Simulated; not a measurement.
# Cu3SbSe4, LDA: a self-consistent calculation at fixed positions

Program: an electronic-structure code (development build), plane waves with its own PAW datasets. The cell is strained, with displaced atoms. It was generated, and needn't be a real material.

## Input

Lengths are in Å, energies in eV and positions fractional. Keys for the starting density, mixing and convergence are left out.

```yaml
crystal:
  lattice:
    - [0.081095, 5.602586, -0.124693]
    - [5.669909, 0.081095, 0.036041]
    - [2.839595, 2.966073, -5.673195]
  atoms:
    - { symbol: Cu, position: [0.518421, 0.452513, 0.011869], spin: 1, spin_axis: [0.42048, -0.87007, 0.25723] }
    - { symbol: Sb, position: [0.981142, 0.00469, 0.990401] }
    - { symbol: Se, position: [0.629976, 0.624792, 0.23333] }
    - { symbol: Se, position: [0.365426, 0.873527, 0.744425] }
    - { symbol: Se, position: [0.10455, 0.125104, 0.296603] }
    - { symbol: Se, position: [0.865161, 0.383103, 0.727892] }
    - { symbol: Cu, position: [0.773225, 0.256347, 0.486773], spin: 1, spin_axis: [0.23261, 0.875, 0.42459] }
    - { symbol: Cu, position: [0.235395, 0.782922, 0.499306], spin: 1, spin_axis: [-0.47523, 0.84892, 0.23128] }
kpoints:
  mp_grid: { grid: [4, 4, 3], shift: [0.0, 0.5, 0.5] }
magnetization:
  noncollinear: true
  spin_orbit: false
scf:
  occupations: { method: fermi_dirac }
hamiltonian:
  pseudopotentials: { kind: paw }
  xc: lda
basis:
  ecutwfc: 420
```

## Result

- Free energy: -47535.9549 eV per cell, -5941.9944 eV per atom (its zero depends on the PAW datasets)
- Energy extrapolated to zero smearing: -47535.9239 eV per cell
- Valence electrons: 136
- k-points at the start of the run: 48
- Spin: spinor wavefunctions, with every site's spin moment under 0.01 μB

Electrons near each atom are the smooth valence density's integral over a sphere (radii in Å: Cu 1.40, Sb 1.40, Se 1.40). The spheres may overlap, only waves up to 11 Å⁻¹ are summed, and the values aren't ionic charges.

| Atom | Electrons |
|---|---|
| Cu 1 | 18.63 |
| Sb 2 | 13.26 |
| Se 3 | 15.17 |
| Se 4 | 15.10 |
| Se 5 | 15.36 |
| Se 6 | 15.24 |
| Cu 7 | 18.96 |
| Cu 8 | 18.69 |

Long-wave Fourier components of the smooth valence density, as its integral over the cell times exp(-iG·r), in electrons:

| h k l | d, Å | Re | Im |
|---|---|---|---|
| 0 0 1 | 5.624 | -10.0 | -1.56 |
| 1 0 1 | 5.102 | -10.8 | 6.56 |
| 0 1 0 | 5.090 | -2.13 | -5.14 |
| 0 1 1 | 5.034 | -12.0 | 1.56 |
| 1 0 0 | 4.924 | 0.33 | 4.84 |
| 1 1 1 | 4.042 | -5.58 | 11.2 |
| 1 -1 0 | 3.925 | -6.27 | -8.79 |
| 1 1 2 | 3.318 | 52.9 | 44.8 |
| 1 -1 1 | 3.282 | 54.9 | -46.3 |
| 1 1 0 | 3.248 | 55.9 | -46.5 |
| 1 0 2 | 3.181 | 3.31 | 9.16 |
| 1 -1 -1 | 3.159 | 49.1 | 41.1 |
| 0 1 -1 | 3.147 | -8.12 | -2.07 |
| 0 1 2 | 3.108 | 4.93 | 4.24 |

This state isn't known to be the ground state.
